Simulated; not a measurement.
# Se2Si2S4H4Ca8N4, r2SCAN: a self-consistent calculation at fixed positions

Program: an electronic-structure code (development build), plane waves with its own PAW datasets. The cell is a stack of two films. It was generated, and needn't be a real material.

## Input

Lengths are in Å, energies in eV and positions fractional. Keys for the starting density, mixing and convergence are left out.

```yaml
crystal:
  lattice:
    - [7.694255, -0.177393, -0.007466]
    - [0.163819, -6.780837, -0.021396]
    - [-0.009265, 0.02875, 9.346975]
  atoms:
    - { symbol: Se, position: [0.337336, 0.104407, 0.224834] }
    - { symbol: Se, position: [0.572834, 0.60426, 0.205266] }
    - { symbol: Si, position: [0.83807, 0.102347, 0.221654] }
    - { symbol: Si, position: [0.093545, 0.607902, 0.217815] }
    - { symbol: S, position: [0.609218, 0.248615, 0.133541] }
    - { symbol: S, position: [0.336807, 0.773439, 0.129694] }
    - { symbol: S, position: [0.085783, 0.270432, 0.111455] }
    - { symbol: S, position: [0.848593, 0.757946, 0.138491] }
    - { symbol: H, position: [0.807923, 0.716067, 0.780287] }
    - { symbol: H, position: [0.580241, 0.49694, 0.539435] }
    - { symbol: H, position: [0.852329, 0.256336, 0.790787] }
    - { symbol: H, position: [0.061327, 0.494413, 0.537694] }
    - { symbol: Ca, position: [0.295413, 0.748332, 0.548609] }
    - { symbol: Ca, position: [0.082465, 0.466445, 0.793252] }
    - { symbol: Ca, position: [0.322227, 0.243107, 0.551844] }
    - { symbol: Ca, position: [0.572918, 0.504565, 0.8039] }
    - { symbol: Ca, position: [0.555697, 0.01078, 0.806429] }
    - { symbol: Ca, position: [0.796534, 0.239397, 0.552224] }
    - { symbol: Ca, position: [0.069788, 0.013925, 0.809049] }
    - { symbol: Ca, position: [0.806241, 0.747727, 0.540934] }
    - { symbol: "N", position: [0.316705, 0.231498, 0.799803] }
    - { symbol: "N", position: [0.052818, 0.989799, 0.546571] }
    - { symbol: "N", position: [0.330238, 0.732339, 0.806246] }
    - { symbol: "N", position: [0.571052, 0.009983, 0.539386] }
kpoints:
  mp_grid: { grid: [3, 3, 2], shift: [0.5, 0.5, 0.0] }
magnetization:
  spin_polarized: false
scf:
  occupations: { method: methfessel_paxton, width: 0.0523 }
  lower_state_search: "off"
hamiltonian:
  pseudopotentials: { kind: paw }
  xc: r2scan
basis:
  ecutwfc: 500
```

## Result

- Free energy: -32039.5242 eV per cell, -1334.9802 eV per atom (its zero depends on the PAW datasets)
- Energy extrapolated to zero smearing: -32039.5234 eV per cell
- Valence electrons: 168
- k-points at the start of the run: 10
- Spin: not polarised

Electrons near each atom are the smooth valence density's integral over a sphere (radii in Å: Se 1.40, Si 1.40, S 1.32, H 0.66, Ca 1.40, N 1.02). The spheres may overlap, only waves up to 11 Å⁻¹ are summed, and the values aren't ionic charges.

| Atom | Electrons |
|---|---|
| Se 1 | 14.89 |
| Se 2 | 15.06 |
| Si 3 | 3.20 |
| Si 4 | 3.17 |
| S 5 | 5.40 |
| S 6 | 5.33 |
| S 7 | 5.24 |
| S 8 | 5.36 |
| H 9 | 0.65 |
| H 10 | 0.64 |
| H 11 | 0.67 |
| H 12 | 0.63 |
| Ca 13 | 8.47 |
| Ca 14 | 8.49 |
| Ca 15 | 8.55 |
| Ca 16 | 8.45 |
| Ca 17 | 8.51 |
| Ca 18 | 8.52 |
| Ca 19 | 8.47 |
| Ca 20 | 8.45 |
| N 21 | 4.70 |
| N 22 | 4.59 |
| N 23 | 4.59 |
| N 24 | 4.63 |

Long-wave Fourier components of the smooth valence density, as its integral over the cell times exp(-iG·r), in electrons:

| h k l | d, Å | Re | Im |
|---|---|---|---|
| 0 0 1 | 9.347 | -7.77 | 7.70 |
| 1 0 0 | 7.688 | -20.5 | -12.2 |
| 0 1 0 | 6.775 | 9.05 | -2.96 |
| 1 0 -1 | 5.942 | -8.07 | -15.8 |
| 1 0 1 | 5.932 | -1.11 | 8.07 |
| 0 1 -1 | 5.502 | -12.1 | -1.61 |
| 0 1 1 | 5.470 | -4.87 | 0.94 |
| 1 1 0 | 5.206 | -5.58 | -14.1 |
| 1 -1 0 | 4.968 | 11.4 | -8.50 |
| 0 0 2 | 4.673 | -27.2 | -27.6 |
| 1 1 -1 | 4.560 | 10.2 | -12.1 |
| 1 1 1 | 4.537 | -11.5 | -3.39 |
| 1 -1 1 | 4.393 | -6.32 | -8.58 |
| 1 -1 -1 | 4.381 | 13.8 | 10.8 |

This state isn't known to be the ground state.
